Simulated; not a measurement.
# Au2Br8, a composed functional: a self-consistent calculation at fixed positions

Program: an electronic-structure code (development build), plane waves with its own PAW datasets. The cell is a known structure type with other elements put in, then strained and with its atoms displaced. It was generated, and needn't be a real material.

## Input

Lengths are in Å, energies in eV and positions fractional. Keys for the starting density, mixing and convergence are left out.

```yaml
crystal:
  lattice:
    - [-0.163063, 7.871209, 0.079171]
    - [7.43853, -0.163063, -0.123871]
    - [3.727995, 3.796383, -5.458576]
  atoms:
    - { symbol: Au, position: [0.040006, 0.996801, 0.004437] }
    - { symbol: Au, position: [0.47714, 0.486527, 0.99071] }
    - { symbol: Br, position: [0.245179, 0.216527, 0.980484] }
    - { symbol: Br, position: [0.207893, 0.788126, 0.031818] }
    - { symbol: Br, position: [0.800198, 0.794662, 0.958079] }
    - { symbol: Br, position: [0.741885, 0.186525, 0.033091] }
    - { symbol: Br, position: [0.755786, 0.701715, 0.527918] }
    - { symbol: Br, position: [0.231074, 0.297153, 0.446894] }
    - { symbol: Br, position: [0.749712, 0.247559, 0.497514] }
    - { symbol: Br, position: [0.258408, 0.751304, 0.491645] }
kpoints:
  mp_grid: { grid: [3, 3, 4], shift: [0.0, 0.5, 0.0] }
magnetization:
  spin_polarized: false
scf:
  occupations: { method: cold, width: 0.0286 }
  lower_state_search: "off"
hamiltonian:
  pseudopotentials: { kind: paw }
  xc: { exchange: r2scan, correlation: pbe }
basis:
  ecutwfc: 500
```

## Result

- Free energy: -48657.1955 eV per cell, -4865.7195 eV per atom (its zero depends on the PAW datasets)
- Energy extrapolated to zero smearing: -48657.1957 eV per cell
- Valence electrons: 94
- k-points at the start of the run: 19
- Spin: not polarised

Electrons near each atom are the smooth valence density's integral over a sphere (radii in Å: Au 1.40, Br 1.40). The spheres may overlap, only waves up to 11 Å⁻¹ are summed, and the values aren't ionic charges.

| Atom | Electrons |
|---|---|
| Au 1 | 18.36 |
| Au 2 | 17.63 |
| Br 3 | 6.50 |
| Br 4 | 6.54 |
| Br 5 | 5.94 |
| Br 6 | 5.89 |
| Br 7 | 6.00 |
| Br 8 | 5.99 |
| Br 9 | 5.78 |
| Br 10 | 5.78 |

Long-wave Fourier components of the smooth valence density, as its integral over the cell times exp(-iG·r), in electrons:

| h k l | d, Å | Re | Im |
|---|---|---|---|
| 1 0 0 | 6.431 | 3.31 | -6.56 |
| 1 0 1 | 6.312 | -1.52 | -8.34 |
| 0 1 1 | 6.229 | 6.11 | -2.59 |
| 0 1 0 | 6.043 | 3.03 | -0.89 |
| 1 -1 0 | 5.518 | 31.6 | -4.60 |
| 0 0 1 | 5.433 | 31.7 | -0.81 |
| 1 1 1 | 5.291 | 30.7 | 1.80 |
| 1 -1 -1 | 3.947 | 28.2 | -8.07 |
| 2 0 1 | 3.932 | 24.9 | -1.44 |
| 1 1 2 | 3.810 | 26.7 | -3.29 |
| 1 -1 1 | 3.800 | 28.9 | -1.63 |
| 1 1 0 | 3.772 | 27.1 | 2.51 |
| 0 2 1 | 3.715 | 28.5 | 3.63 |
| 2 -1 0 | 3.397 | -1.07 | -9.82 |

This state isn't known to be the ground state.
